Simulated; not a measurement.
# Br2Li2O4H8, PBE: a self-consistent calculation at fixed positions

Program: an electronic-structure code (development build), plane waves with its own PAW datasets. The cell is a slab in vacuum. It was generated, and needn't be a real material.

## Input

Lengths are in Å, energies in eV and positions fractional. Keys for the starting density, mixing and convergence are left out.

```yaml
crystal:
  lattice:
    - [6.232898, 0.0, 0.0]
    - [2.771914, 5.579731, 0.0]
    - [0.0, 0.0, 13.183083]
  atoms:
    - { symbol: Br, position: [0.172157, 0.217282, 0.051535] }
    - { symbol: Br, position: [0.105712, 0.735635, 0.230743] }
    - { symbol: Li, position: [0.45022, 0.485125, 0.066828] }
    - { symbol: Li, position: [0.827369, 0.483479, 0.205257] }
    - { symbol: O, position: [0.032268, 0.252378, 0.312679] }
    - { symbol: O, position: [0.610782, 0.667159, 0.32338] }
    - { symbol: O, position: [0.66798, 0.267197, 0.181138] }
    - { symbol: O, position: [0.614851, 0.691064, 0.096941] }
    - { symbol: H, position: [0.163723, 0.280153, 0.309872] }
    - { symbol: H, position: [0.456296, 0.650308, 0.328207] }
    - { symbol: H, position: [0.624428, 0.263805, 0.249763] }
    - { symbol: H, position: [0.653681, 0.690313, 0.028531] }
    - { symbol: H, position: [0.797738, 0.116791, 0.168373] }
    - { symbol: H, position: [0.485974, 0.847888, 0.109137] }
    - { symbol: H, position: [0.087062, 0.084244, 0.309942] }
    - { symbol: H, position: [0.54326, 0.837457, 0.331742] }
kpoints:
  mp_grid: { grid: [3, 3, 1], shift: [0.5, 0.5, 0.0] }
magnetization:
  spin_polarized: false
scf:
  occupations: { method: fermi_dirac }
  lower_state_search: "off"
hamiltonian:
  pseudopotentials: { kind: paw }
  xc: pbe
basis:
  ecutwfc: 420
```

## Result

- Free energy: -8379.2902 eV per cell, -523.7056 eV per atom (its zero depends on the PAW datasets)
- Energy extrapolated to zero smearing: -8379.2902 eV per cell
- Valence electrons: 52
- k-points at the start of the run: 5
- Spin: not polarised

Electrons near each atom are the smooth valence density's integral over a sphere (radii in Å: Br 1.40, Li 1.40, O 0.95, H 0.66). The spheres may overlap, only waves up to 11 Å⁻¹ are summed, and the values aren't ionic charges.

| Atom | Electrons |
|---|---|
| Br 1 | 6.07 |
| Br 2 | 6.10 |
| Li 3 | 2.71 |
| Li 4 | 3.32 |
| O 5 | 6.08 |
| O 6 | 5.96 |
| O 7 | 6.07 |
| O 8 | 6.06 |
| H 9 | 1.21 |
| H 10 | 0.94 |
| H 11 | 1.10 |
| H 12 | 1.14 |
| H 13 | 1.12 |
| H 14 | 1.05 |
| H 15 | 1.11 |
| H 16 | 1.08 |

Long-wave Fourier components of the smooth valence density, as its integral over the cell times exp(-iG·r), in electrons:

| h k l | d, Å | Re | Im |
|---|---|---|---|
| 0 0 1 | 13.183 | 13.5 | -38.3 |
| 0 0 2 | 6.591 | -13.2 | -8.78 |
| 1 0 0 | 5.582 | -1.47 | 4.80 |
| 0 1 0 | 5.580 | -8.56 | -1.34 |
| 1 1 0 | 5.297 | 1.02 | -16.6 |
| 1 0 1 | 5.140 | 1.76 | -0.43 |
| 1 0 -1 | 5.140 | -9.95 | 0.41 |
| 0 1 1 | 5.138 | -2.14 | 4.54 |
| 0 1 -1 | 5.138 | -1.98 | -8.75 |
| 1 1 1 | 4.915 | -11.4 | -4.88 |
| 1 1 -1 | 4.915 | 9.98 | 2.34 |
| 0 0 3 | 4.394 | 5.55 | -0.48 |
| 1 0 2 | 4.260 | -1.49 | 0.02 |
| 1 0 -2 | 4.260 | -8.41 | -10.6 |

This state isn't known to be the ground state.
